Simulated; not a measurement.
# NiSnTi, r2SCAN +U: a self-consistent calculation at fixed positions

Program: an electronic-structure code (development build), plane waves with its own PAW datasets. The cell is a slab in vacuum. It was generated, and needn't be a real material.

## Input

Lengths are in Å, energies in eV and positions fractional. Keys for the starting density, mixing and convergence are left out.

```yaml
crystal:
  lattice:
    - [4.205352, 0.0, 0.0]
    - [2.1313, 3.6088, 0.0]
    - [0.0, 0.0, 15.401675]
  atoms:
    - { symbol: Ni, position: [0.258051, 0.233758, 0.179138] }
    - { symbol: Sn, position: [0.647237, 0.546991, 0.121076] }
    - { symbol: Ti, position: [0.954199, 0.891794, 0.041476] }
kpoints:
  mp_grid: { grid: [5, 5, 1], shift: [0.0, 0.5, 0.0] }
magnetization:
  spin_polarized: false
scf:
  occupations: { method: fermi_dirac, width: 0.0108 }
  lower_state_search: "off"
hamiltonian:
  pseudopotentials: { kind: paw }
  xc: r2scan
  hubbard:
    projectors: all-electron-ortho-atomic
    sites: [{ species: Ni, l: d, u: 2.76, j: 0.71 }]
basis:
  ecutwfc: 500
```

## Result

- Free energy: -14383.7608 eV per cell, -4794.5869 eV per atom (its zero depends on the PAW datasets)
- Energy extrapolated to zero smearing: -14383.7608 eV per cell
- Valence electrons: 44
- k-points at the start of the run: 13
- Spin: not polarised

Electrons near each atom are the smooth valence density's integral over a sphere (radii in Å: Ni 1.38, Sn 1.40, Ti 1.40). The spheres may overlap, only waves up to 11 Å⁻¹ are summed, and the values aren't ionic charges.

| Atom | Electrons |
|---|---|
| Ni 1 | 17.43 |
| Sn 2 | 12.55 |
| Ti 3 | 10.60 |

Eigenvalues of the Hubbard occupation matrices (for one spin):

- Ni 1 3d: 0.89 0.90 0.91 0.93 0.93

Long-wave Fourier components of the smooth valence density, as its integral over the cell times exp(-iG·r), in electrons:

| h k l | d, Å | Re | Im |
|---|---|---|---|
| 0 0 1 | 15.402 | 28.9 | -28.5 |
| 0 0 2 | 7.701 | -0.75 | -31.6 |
| 0 0 3 | 5.134 | -16.4 | -12.0 |
| 0 0 4 | 3.850 | -8.83 | 6.17 |
| 1 1 0 | 3.646 | -6.85 | -3.02 |
| 1 0 0 | 3.621 | 1.39 | -4.83 |
| 0 1 0 | 3.609 | -1.26 | -6.79 |
| 1 1 1 | 3.548 | -4.54 | 9.40 |
| 1 1 -1 | 3.548 | 5.31 | -10.1 |
| 1 0 1 | 3.525 | -4.40 | 3.66 |
| 1 0 -1 | 3.525 | 10.5 | -1.13 |
| 0 1 1 | 3.514 | -9.71 | 3.58 |
| 0 1 -1 | 3.514 | 10.0 | -2.57 |
| 1 1 2 | 3.295 | 7.21 | 11.3 |

This state isn't known to be the ground state.
